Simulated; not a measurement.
# BiNCa3, ωPBEh: a self-consistent calculation at fixed positions

Program: an electronic-structure code (development build), plane waves with its own PAW datasets. The cell is a known structure type with other elements put in, at an estimated volume. It was generated, and needn't be a real material.

## Input

Lengths are in Å, energies in eV and positions fractional. Keys for the starting density, mixing and convergence are left out.

```yaml
crystal:
  lattice:
    - [5.000764, 0.0, 0.0]
    - [0.0, 5.000764, 0.0]
    - [0.0, 0.0, 5.000764]
  atoms:
    - { symbol: Bi, position: [0.5, 0.5, 0.5] }
    - { symbol: "N", position: [0.0, 0.0, 0.0] }
    - { symbol: Ca, position: [0.0, 0.5, 0.5] }
    - { symbol: Ca, position: [0.5, 0.0, 0.5] }
    - { symbol: Ca, position: [0.5, 0.5, 0.0] }
kpoints:
  mp_grid: { grid: [2, 2, 2], shift: [0, 0, 0] }
magnetization:
  spin_polarized: false
scf:
  occupations: { method: fermi_dirac }
hamiltonian:
  pseudopotentials: { kind: paw }
  xc: wpbeh
basis:
  ecutwfc: 420
```

## Result

The hybrid ran on the mesh above. Its free energy and density were then corrected to a 4×4×4 mesh, by adding the change that a PBE run showed between the two meshes.

- Free energy: -18218.4910 eV per cell, -3643.6982 eV per atom (its zero depends on the PAW datasets)
- Valence electrons: 50
- k-points at the start of the run: 4
- Spin: not polarised

Electrons near each atom are the smooth valence density's integral over a sphere (radii in Å: Bi 1.40, N 1.02, Ca 1.40). The spheres may overlap, only waves up to 11 Å⁻¹ are summed, and the values aren't ionic charges.

| Atom | Electrons |
|---|---|
| Bi 1 | 13.89 |
| N 2 | 4.27 |
| Ca 3 | 8.79 |
| Ca 4 | 8.79 |
| Ca 5 | 8.79 |

Long-wave Fourier components of the smooth valence density, as its integral over the cell times exp(-iG·r), in electrons:

| h k l | d, Å | Re | Im |
|---|---|---|---|
| 0 0 1 | 5.001 | -14.9 | 0.00 |
| 0 1 0 | 5.001 | -14.9 | 0.00 |
| 1 0 0 | 5.001 | -14.9 | 0.00 |
| 0 1 1 | 3.536 | 7.14 | 0.00 |
| 0 1 -1 | 3.536 | 7.14 | 0.00 |
| 1 0 1 | 3.536 | 7.14 | 0.00 |
| 1 0 -1 | 3.536 | 7.14 | 0.00 |
| 1 1 0 | 3.536 | 7.14 | 0.00 |
| 1 -1 0 | 3.536 | 7.14 | 0.00 |
| 1 1 1 | 2.887 | 11.9 | 0.00 |
| 1 1 -1 | 2.887 | 11.9 | 0.00 |
| 1 -1 1 | 2.887 | 11.9 | 0.00 |
| 1 -1 -1 | 2.887 | 11.9 | 0.00 |
| 0 0 2 | 2.500 | 23.1 | 0.00 |

This state isn't known to be the ground state.
